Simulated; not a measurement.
# Au4Sm2Si4, PBE: a self-consistent calculation at fixed positions

Program: an electronic-structure code (development build), plane waves with its own PAW datasets. The cell is a known structure type with other elements put in, at an estimated volume. It was generated, and needn't be a real material.

## Input

Lengths are in Å, energies in eV and positions fractional. Keys for the starting density, mixing and convergence are left out.

```yaml
crystal:
  lattice:
    - [4.33754991, 4.33754991, 0.0]
    - [6.50632436, 2.16877445, -5.19708725]
    - [2.16877445, 6.50632436, -5.19708725]
  atoms:
    - { symbol: Au, position: [0.25, 0.0, 0.5] }
    - { symbol: Au, position: [0.75, 0.5, 0.0] }
    - { symbol: Au, position: [0.25, 0.5, 0.0] }
    - { symbol: Au, position: [0.75, 0.0, 0.5] }
    - { symbol: Sm, position: [0.0, 0.0, 0.0] }
    - { symbol: Sm, position: [0.5, 0.5, 0.5] }
    - { symbol: Si, position: [0.28, 0.11, 0.11] }
    - { symbol: Si, position: [0.78, 0.61, 0.61] }
    - { symbol: Si, position: [0.22, 0.39, 0.39] }
    - { symbol: Si, position: [0.72, 0.89, 0.89] }
kpoints:
  mp_grid: { grid: [5, 4, 4], shift: [0.0, 0.0, 0.0] }
magnetization:
  spin_polarized: true
scf:
  occupations: { method: tetrahedron }
hamiltonian:
  pseudopotentials: { kind: paw }
  xc: pbe
basis:
  ecutwfc: 420
```

## Result

- Free energy: -71635.2829 eV per cell, -7163.5283 eV per atom (its zero depends on the PAW datasets)
- Valence electrons: 124
- k-points at the start of the run: 42 (the crystal's symmetry wasn't imposed)
- Spin: collinear
- Total spin moment of the cell: about 0.0 μB

Electrons near each atom are the smooth valence density's integral over a sphere (radii in Å: Au 1.40, Sm 1.40, Si 1.40). The spheres may overlap, only waves up to 11 Å⁻¹ are summed, and the values aren't ionic charges. The spin moments are the program's own, from other spheres that don't overlap.

| Atom | Electrons | Spin moment, μB |
|---|---|---|
| Au 1 | 17.95 | 0.00 |
| Au 2 | 17.95 | 0.00 |
| Au 3 | 17.95 | 0.00 |
| Au 4 | 17.95 | 0.00 |
| Sm 5 | 13.70 | -5.59 |
| Sm 6 | 13.70 | 5.59 |
| Si 7 | 3.50 | 0.00 |
| Si 8 | 3.50 | 0.00 |
| Si 9 | 3.50 | 0.00 |
| Si 10 | 3.50 | 0.00 |

Long-wave Fourier components of the smooth valence density, as its integral over the cell times exp(-iG·r), in electrons:

| h k l | d, Å | Re | Im |
|---|---|---|---|
| 0 1 1 | 5.197 | -36.7 | 0.00 |
| 1 0 1 | 4.003 | 15.8 | 0.00 |
| 1 1 0 | 4.003 | 15.8 | 0.00 |
| 1 1 2 | 4.003 | 15.8 | 0.00 |
| 1 2 1 | 4.003 | 15.8 | 0.00 |
| 0 1 -1 | 3.067 | -25.5 | 0.00 |
| 2 2 2 | 3.067 | -25.5 | 0.00 |
| 1 -1 0 | 2.707 | 17.0 | 0.00 |
| 1 0 -1 | 2.707 | 17.0 | 0.00 |
| 1 2 3 | 2.707 | 17.0 | 0.00 |
| 1 3 2 | 2.707 | 17.0 | 0.00 |
| 2 1 1 | 2.641 | 57.0 | 0.00 |
| 0 0 2 | 2.641 | 57.0 | 0.00 |
| 0 2 0 | 2.641 | 57.0 | 0.00 |

This state isn't known to be the ground state. An open f shell has many self-consistent states, and a run often ends in a higher one.
